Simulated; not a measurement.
# HoIn3, PBE: a self-consistent calculation at fixed positions

Program: an electronic-structure code (development build), plane waves with its own PAW datasets. The cell is a known structure type with other elements put in, then strained and with its atoms displaced. It was generated, and needn't be a real material.

## Input

Lengths are in Å, energies in eV and positions fractional. Keys for the starting density, mixing and convergence are left out.

```yaml
crystal:
  lattice:
    - [4.509931, 0.004626, -0.004161]
    - [0.004626, 4.549158, -0.001418]
    - [-0.004161, -0.001418, 4.49994]
  atoms:
    - { symbol: Ho, position: [0.98519, 0.004536, 0.991737] }
    - { symbol: In, position: [0.002048, 0.51174, 0.492237] }
    - { symbol: In, position: [0.496595, 0.005327, 0.484077] }
    - { symbol: In, position: [0.495006, 0.487277, 0.994399] }
kpoints:
  mp_grid: { grid: [4, 4, 4], shift: [0.0, 0.0, 0.5] }
magnetization:
  spin_polarized: false
scf:
  occupations: { method: fermi_dirac }
  lower_state_search: "off"
hamiltonian:
  pseudopotentials: { kind: paw }
  xc: pbe
basis:
  ecutwfc: 420
```

## Result

- Free energy: -28112.0879 eV per cell, -7028.0220 eV per atom (its zero depends on the PAW datasets)
- Energy extrapolated to zero smearing: -28111.7430 eV per cell
- Valence electrons: 60
- k-points at the start of the run: 32
- Spin: not polarised

Electrons near each atom are the smooth valence density's integral over a sphere (radii in Å: Ho 1.40, In 1.40). The spheres may overlap, only waves up to 11 Å⁻¹ are summed, and the values aren't ionic charges.

| Atom | Electrons |
|---|---|
| Ho 1 | 19.05 |
| In 2 | 11.53 |
| In 3 | 11.54 |
| In 4 | 11.54 |

Long-wave Fourier components of the smooth valence density, as its integral over the cell times exp(-iG·r), in electrons:

| h k l | d, Å | Re | Im |
|---|---|---|---|
| 0 1 0 | 4.549 | 6.99 | -0.88 |
| 1 0 0 | 4.510 | 6.85 | 0.92 |
| 0 0 1 | 4.500 | 6.95 | -0.25 |
| 1 1 0 | 3.206 | 6.09 | 2.59 |
| 0 1 -1 | 3.200 | 6.09 | -1.41 |
| 1 -1 0 | 3.200 | 6.04 | 0.41 |
| 0 1 1 | 3.198 | 6.18 | -1.33 |
| 1 0 -1 | 3.188 | 6.09 | 0.48 |
| 1 0 1 | 3.183 | 5.92 | 2.18 |
| 1 1 -1 | 2.613 | 31.9 | -0.97 |
| 1 1 1 | 2.609 | 31.7 | 2.70 |
| 1 -1 -1 | 2.609 | 31.9 | 0.08 |
| 1 -1 1 | 2.607 | 31.6 | 3.75 |
| 0 2 0 | 2.275 | 27.5 | -0.93 |

This state isn't known to be the ground state.
